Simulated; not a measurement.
# Pd2Tl4, a composed functional: a self-consistent calculation at fixed positions

Program: an electronic-structure code (development build), plane waves with its own PAW datasets. The cell is a known structure type with other elements put in, at an estimated volume. It was generated, and needn't be a real material.

## Input

Lengths are in Å, energies in eV and positions fractional. Keys for the starting density, mixing and convergence are left out.

```yaml
crystal:
  lattice:
    - [0.0, 0.0, 5.535087]
    - [3.587922, -3.587922, 2.767543]
    - [3.587922, 3.587922, -2.767543]
  atoms:
    - { symbol: Pd, position: [0.25, 0.0, 0.0], spin: 1.0 }
    - { symbol: Pd, position: [0.75, 0.0, 0.0], spin: 1.0 }
    - { symbol: Tl, position: [0.66, 0.5, 0.82] }
    - { symbol: Tl, position: [0.16, 0.18, 0.5] }
    - { symbol: Tl, position: [0.34, 0.5, 0.18] }
    - { symbol: Tl, position: [0.84, 0.82, 0.5] }
kpoints:
  mp_grid: { grid: [3, 2, 2], shift: [0, 0, 0] }
magnetization:
  spin_polarized: true
scf:
  occupations: { method: gaussian, width: 0.0146 }
hamiltonian:
  pseudopotentials: { kind: paw }
  xc:
    exchange: hjs_pbesol
    correlation: pbesol
    exx: { coeff: 0.314, omega: 0.217 }
basis:
  ecutwfc: 420
```

## Result

The hybrid ran on the mesh above. Its free energy and density were then corrected to a 4×4×4 mesh, by adding the change that a PBEsol run showed between the two meshes.

- Free energy: -59257.6134 eV per cell, -9876.2689 eV per atom (its zero depends on the PAW datasets)
- Valence electrons: 88
- Spin: collinear, with every site's spin moment under 0.01 μB

Electrons near each atom are the smooth valence density's integral over a sphere (radii in Å: Pd 1.40, Tl 1.40). The spheres may overlap, only waves up to 11 Å⁻¹ are summed, and the values aren't ionic charges.

| Atom | Electrons |
|---|---|
| Pd 1 | 17.26 |
| Pd 2 | 17.26 |
| Tl 3 | 11.23 |
| Tl 4 | 11.23 |
| Tl 5 | 11.23 |
| Tl 6 | 11.23 |

Long-wave Fourier components of the smooth valence density, as its integral over the cell times exp(-iG·r), in electrons:

| h k l | d, Å | Re | Im |
|---|---|---|---|
| 0 0 1 | 5.074 | 19.1 | 0.00 |
| 0 1 0 | 5.074 | 19.1 | 0.00 |
| 0 1 1 | 3.588 | 12.6 | 0.00 |
| 0 1 -1 | 3.588 | 12.6 | 0.00 |
| 1 0 -2 | 2.776 | 19.3 | 0.00 |
| 1 2 0 | 2.776 | -19.3 | 0.00 |
| 1 0 1 | 2.776 | -19.3 | 0.00 |
| 1 1 1 | 2.776 | 19.3 | 0.00 |
| 1 1 -2 | 2.776 | -19.3 | 0.00 |
| 1 2 -1 | 2.776 | 19.3 | 0.00 |
| 1 -1 0 | 2.776 | 19.3 | 0.00 |
| 1 -1 -1 | 2.776 | -19.3 | 0.00 |
| 2 1 -1 | 2.768 | 3.31 | 0.00 |
| 0 0 2 | 2.537 | 24.1 | 0.00 |

This state isn't known to be the ground state.
